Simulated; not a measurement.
# Ag2As2P7, PBE: a self-consistent calculation at fixed positions

Program: an electronic-structure code (development build), plane waves with its own PAW datasets. The cell is a known structure type with other elements put in, at an estimated volume. It was generated, and needn't be a real material.

## Input

Lengths are in Å, energies in eV and positions fractional. Keys for the starting density, mixing and convergence are left out.

```yaml
crystal:
  lattice:
    - [4.252397, 4.958664, 0.0]
    - [4.252397, -4.958664, 0.0]
    - [2.013861, 0.0, -5.471729]
  atoms:
    - { symbol: Ag, position: [0.314, 0.686, 0.5] }
    - { symbol: Ag, position: [0.686, 0.314, 0.5] }
    - { symbol: As, position: [0.204, 0.204, 0.095] }
    - { symbol: As, position: [0.796, 0.796, 0.905] }
    - { symbol: P, position: [0.0, 0.0, 0.0] }
    - { symbol: P, position: [0.397, 0.397, 0.762] }
    - { symbol: P, position: [0.603, 0.603, 0.238] }
    - { symbol: P, position: [0.39, 0.06, 0.303] }
    - { symbol: P, position: [0.94, 0.61, 0.697] }
    - { symbol: P, position: [0.61, 0.94, 0.697] }
    - { symbol: P, position: [0.06, 0.39, 0.303] }
kpoints:
  mp_grid: { grid: [3, 3, 4], shift: [0.0, 0.0, 0.5] }
magnetization:
  spin_polarized: false
scf:
  occupations: { method: fermi_dirac }
  lower_state_search: "off"
hamiltonian:
  pseudopotentials: { kind: paw }
  xc: pbe
basis:
  ecutwfc: 420
```

## Result

- Free energy: -30169.5060 eV per cell, -2742.6824 eV per atom (its zero depends on the PAW datasets)
- Energy extrapolated to zero smearing: -30169.3844 eV per cell
- Valence electrons: 103
- k-points at the start of the run: 12
- Spin: not polarised

Electrons near each atom are the smooth valence density's integral over a sphere (radii in Å: Ag 1.40, As 1.40, P 1.39). The spheres may overlap, only waves up to 11 Å⁻¹ are summed, and the values aren't ionic charges.

| Atom | Electrons |
|---|---|
| Ag 1 | 18.40 |
| Ag 2 | 18.40 |
| As 3 | 15.33 |
| As 4 | 15.33 |
| P 5 | 5.21 |
| P 6 | 4.82 |
| P 7 | 4.82 |
| P 8 | 4.60 |
| P 9 | 4.60 |
| P 10 | 4.60 |
| P 11 | 4.60 |

Long-wave Fourier components of the smooth valence density, as its integral over the cell times exp(-iG·r), in electrons:

| h k l | d, Å | Re | Im |
|---|---|---|---|
| 1 0 0 | 6.218 | -6.77 | 0.00 |
| 0 1 0 | 6.218 | -6.77 | 0.00 |
| 0 0 1 | 5.472 | -12.1 | 0.00 |
| 1 -1 0 | 4.959 | 6.52 | 0.00 |
| 0 1 1 | 4.798 | 5.14 | 0.00 |
| 1 0 1 | 4.798 | 5.14 | 0.00 |
| 1 1 0 | 3.991 | 4.02 | 0.00 |
| 1 1 1 | 3.936 | -54.5 | 0.00 |
| 1 -1 1 | 3.674 | 42.6 | 0.00 |
| 1 -1 -1 | 3.674 | 42.6 | 0.00 |
| 0 1 -1 | 3.650 | 32.0 | 0.00 |
| 1 0 -1 | 3.650 | 32.0 | 0.00 |
| 2 0 0 | 3.109 | -28.8 | 0.00 |
| 0 2 0 | 3.109 | -28.8 | 0.00 |

This state isn't known to be the ground state.
